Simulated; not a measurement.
# Co6Sn5Ge2, r2SCAN +U: a self-consistent calculation at fixed positions

Program: an electronic-structure code (development build), plane waves with its own PAW datasets. The cell is a known structure type with other elements put in, at an estimated volume. It was generated, and needn't be a real material.

## Input

Lengths are in Å, energies in eV and positions fractional. Keys for the starting density, mixing and convergence are left out.

```yaml
crystal:
  lattice:
    - [6.655213, 0.0, 0.0]
    - [-3.327607, 5.763586, 0.0]
    - [0.0, 0.0, 5.647493]
  atoms:
    - { symbol: Co, position: [0.2551, 0.0, 0.2545] }
    - { symbol: Co, position: [0.7449, 0.7449, 0.7455] }
    - { symbol: Co, position: [0.0, 0.2551, 0.2545] }
    - { symbol: Co, position: [0.2551, 0.0, 0.7455] }
    - { symbol: Co, position: [0.7449, 0.7449, 0.2545] }
    - { symbol: Co, position: [0.0, 0.2551, 0.7455] }
    - { symbol: Sn, position: [0.3333, 0.6667, 0.5] }
    - { symbol: Sn, position: [0.6667, 0.3333, 0.5] }
    - { symbol: Sn, position: [0.0, 0.5968, 0.0] }
    - { symbol: Sn, position: [0.5968, 0.0, 0.0] }
    - { symbol: Sn, position: [0.4032, 0.4032, 0.0] }
    - { symbol: Ge, position: [0.0, 0.0, 0.0] }
    - { symbol: Ge, position: [0.0, 0.0, 0.5] }
kpoints:
  mp_grid: { grid: [3, 3, 3], shift: [0.0, 0.0, 0.5] }
magnetization:
  spin_polarized: false
scf:
  occupations: { method: fermi_dirac }
  lower_state_search: "off"
hamiltonian:
  pseudopotentials: { kind: paw }
  xc: r2scan
  hubbard:
    projectors: all-electron-ortho-atomic
    sites: [{ species: Co, l: d, u_eff: 6.19 }]
basis:
  ecutwfc: 500
```

## Result

- Free energy: -69557.5542 eV per cell, -5350.5811 eV per atom (its zero depends on the PAW datasets)
- Energy extrapolated to zero smearing: -69557.4745 eV per cell
- Valence electrons: 200
- k-points at the start of the run: 8
- Spin: not polarised

Electrons near each atom are the smooth valence density's integral over a sphere (radii in Å: Co 1.39, Sn 1.40, Ge 1.40). The spheres may overlap, only waves up to 11 Å⁻¹ are summed, and the values aren't ionic charges.

| Atom | Electrons |
|---|---|
| Co 1 | 17.07 |
| Co 2 | 17.07 |
| Co 3 | 17.07 |
| Co 4 | 17.07 |
| Co 5 | 17.07 |
| Co 6 | 17.07 |
| Sn 7 | 12.08 |
| Sn 8 | 12.08 |
| Sn 9 | 12.23 |
| Sn 10 | 12.23 |
| Sn 11 | 12.22 |
| Ge 12 | 14.07 |
| Ge 13 | 14.00 |

Eigenvalues of the Hubbard occupation matrices (for one spin):

- Co 1 3d: 0.68 0.81 0.86 0.87 0.92
- Co 2 3d: 0.68 0.81 0.86 0.87 0.92
- Co 3 3d: 0.68 0.81 0.86 0.87 0.92
- Co 4 3d: 0.68 0.81 0.86 0.87 0.92
- Co 5 3d: 0.68 0.81 0.86 0.87 0.92
- Co 6 3d: 0.68 0.81 0.86 0.87 0.92

Long-wave Fourier components of the smooth valence density, as its integral over the cell times exp(-iG·r), in electrons:

| h k l | d, Å | Re | Im |
|---|---|---|---|
| 0 1 0 | 5.764 | 34.8 | 0.00 |
| 1 0 0 | 5.764 | 34.8 | 0.00 |
| 1 -1 0 | 5.764 | 34.8 | 0.00 |
| 0 0 1 | 5.647 | 8.89 | 0.00 |
| 0 1 1 | 4.034 | 2.82 | 0.00 |
| 0 1 -1 | 4.034 | 2.82 | 0.00 |
| 1 0 1 | 4.034 | 2.82 | 0.00 |
| 1 0 -1 | 4.034 | 2.82 | 0.00 |
| 1 -1 1 | 4.034 | 2.83 | 0.00 |
| 1 -1 -1 | 4.034 | 2.83 | 0.00 |
| 1 1 0 | 3.328 | -1.85 | -36.9 |
| 1 -2 0 | 3.328 | -1.85 | -36.9 |
| 2 -1 0 | 3.328 | -1.85 | 36.9 |
| 0 2 0 | 2.882 | -0.51 | 0.00 |

This state isn't known to be the ground state.
